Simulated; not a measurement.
# Rh9B3Lu3, a composed functional: a self-consistent calculation at fixed positions

Program: an electronic-structure code (development build), plane waves with its own PAW datasets. The cell is a slab in vacuum. It was generated, and needn't be a real material.

## Input

Lengths are in Å, energies in eV and positions fractional. Keys for the starting density, mixing and convergence are left out.

```yaml
crystal:
  lattice:
    - [4.167945, 0.0, 0.0]
    - [0.271684, 4.266725, 0.0]
    - [0.0, 0.0, 20.391617]
  atoms:
    - { symbol: Rh, position: [0.523048, 0.002633, 0.058493], spin: 1.0 }
    - { symbol: Rh, position: [0.505061, 0.936019, 0.260264], spin: 1.0 }
    - { symbol: Rh, position: [0.573886, 0.913078, 0.46859], spin: 1.0 }
    - { symbol: Rh, position: [0.480114, 0.468871, 0.152481], spin: 1.0 }
    - { symbol: Rh, position: [0.484738, 0.432429, 0.357546], spin: 1.0 }
    - { symbol: Rh, position: [0.543873, 0.324018, 0.564077], spin: 1.0 }
    - { symbol: Rh, position: [0.006277, 0.513623, 0.060615], spin: 1.0 }
    - { symbol: Rh, position: [0.037478, 0.4415, 0.26161], spin: 1.0 }
    - { symbol: Rh, position: [0.061294, 0.378319, 0.460609], spin: 1.0 }
    - { symbol: B, position: [0.487447, 0.54332, 0.053768] }
    - { symbol: B, position: [0.573025, 0.455086, 0.264937] }
    - { symbol: B, position: [0.57825, 0.365845, 0.460199] }
    - { symbol: Lu, position: [0.002762, 0.991141, 0.157956] }
    - { symbol: Lu, position: [0.96579, 0.912523, 0.362501] }
    - { symbol: Lu, position: [0.054803, 0.893583, 0.564394] }
kpoints:
  mp_grid: { grid: [4, 4, 1], shift: [0.5, 0.5, 0.0] }
magnetization:
  spin_polarized: true
scf:
  occupations: { method: fermi_dirac, width: 0.1269 }
hamiltonian:
  pseudopotentials: { kind: paw }
  xc: { exchange: { rpw86: 0.24, slater: 0.76 }, correlation: lyp }
basis:
  ecutwfc: 420
```

## Result

- Free energy: -100431.4268 eV per cell, -6695.4285 eV per atom (its zero depends on the PAW datasets)
- Energy extrapolated to zero smearing: -100431.1363 eV per cell
- Valence electrons: 237
- k-points at the start of the run: 8
- Spin: collinear, with every site's spin moment under 0.01 μB

Electrons near each atom are the smooth valence density's integral over a sphere (radii in Å: Rh 1.40, B 1.15, Lu 1.40). The spheres may overlap, only waves up to 11 Å⁻¹ are summed, and the values aren't ionic charges.

| Atom | Electrons |
|---|---|
| Rh 1 | 16.28 |
| Rh 2 | 16.39 |
| Rh 3 | 16.54 |
| Rh 4 | 16.40 |
| Rh 5 | 16.57 |
| Rh 6 | 16.28 |
| Rh 7 | 16.33 |
| Rh 8 | 16.52 |
| Rh 9 | 16.48 |
| B 10 | 3.26 |
| B 11 | 3.52 |
| B 12 | 3.41 |
| Lu 13 | 23.01 |
| Lu 14 | 23.01 |
| Lu 15 | 22.91 |

Long-wave Fourier components of the smooth valence density, as its integral over the cell times exp(-iG·r), in electrons:

| h k l | d, Å | Re | Im |
|---|---|---|---|
| 0 0 1 | 20.392 | -45.7 | -108 |
| 0 0 2 | 10.196 | 28.3 | -30.3 |
| 0 0 3 | 6.797 | -22.0 | -8.82 |
| 0 0 4 | 5.098 | -8.93 | -38.8 |
| 0 1 0 | 4.267 | 18.6 | 1.64 |
| 0 1 1 | 4.176 | -9.50 | -2.45 |
| 0 1 -1 | 4.176 | -12.6 | 3.01 |
| 1 0 0 | 4.160 | 14.3 | -0.77 |
| 0 0 5 | 4.078 | 0.92 | 15.1 |
| 1 0 1 | 4.076 | -6.23 | -7.02 |
| 1 0 -1 | 4.076 | -7.65 | 5.21 |
| 0 1 2 | 3.936 | 2.15 | -9.38 |
| 0 1 -2 | 3.936 | 7.15 | 6.57 |
| 1 0 2 | 3.851 | -7.01 | -0.23 |

This state isn't known to be the ground state.
